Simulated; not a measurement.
# Au, a composed functional: a self-consistent calculation at fixed positions

Program: an electronic-structure code (development build), plane waves with its own PAW datasets. The cell is a known structure type with other elements put in, at an estimated volume. It was generated, and needn't be a real material.

## Input

Lengths are in Å, energies in eV and positions fractional. Keys for the starting density, mixing and convergence are left out.

```yaml
crystal:
  lattice:
    - [0.0, 2.127549, 2.127549]
    - [2.127549, 0.0, 2.127549]
    - [2.127549, 2.127549, 0.0]
  atoms:
    - { symbol: Au, position: [0.0, 0.0, 0.0] }
kpoints:
  mp_grid: { grid: [4, 4, 4], shift: [0, 0, 0] }
magnetization:
  spin_polarized: false
scf:
  occupations: { method: fermi_dirac }
hamiltonian:
  pseudopotentials: { kind: paw }
  xc: { exchange: pbesol, correlation: pbesol, exx: { coeff: 0.288 } }
basis:
  ecutwfc: 420
```

## Result

The hybrid ran on the mesh above. Its free energy and density were then corrected to a 7×7×7 mesh, by adding the change that a PBEsol run showed between the two meshes.

- Free energy: -13052.5812 eV per cell, -13052.5812 eV per atom (its zero depends on the PAW datasets)
- Valence electrons: 19
- k-points at the start of the run: 8
- Spin: not polarised

Electrons near each atom are the smooth valence density's integral over a sphere (radii in Å: Au 1.40). The spheres may overlap, only waves up to 11 Å⁻¹ are summed, and the values aren't ionic charges.

| Atom | Electrons |
|---|---|
| Au 1 | 17.72 |

Long-wave Fourier components of the smooth valence density, as its integral over the cell times exp(-iG·r), in electrons:

| h k l | d, Å | Re | Im |
|---|---|---|---|
| 0 0 1 | 2.457 | 9.52 | 0.00 |
| 0 1 0 | 2.457 | 9.52 | 0.00 |
| 1 0 0 | 2.457 | 9.52 | 0.00 |
| 1 1 1 | 2.457 | 9.52 | 0.00 |
| 0 1 1 | 2.127 | 7.84 | 0.00 |
| 1 0 1 | 2.127 | 7.84 | 0.00 |
| 1 1 0 | 2.127 | 7.84 | 0.00 |
| 0 1 -1 | 1.504 | 3.83 | 0.00 |
| 1 0 -1 | 1.504 | 3.83 | 0.00 |
| 1 1 2 | 1.504 | 3.83 | 0.00 |
| 1 2 1 | 1.504 | 3.83 | 0.00 |
| 1 -1 0 | 1.504 | 3.83 | 0.00 |
| 2 1 1 | 1.504 | 3.83 | 0.00 |
| 1 1 -1 | 1.283 | 2.25 | 0.00 |

This state isn't known to be the ground state.
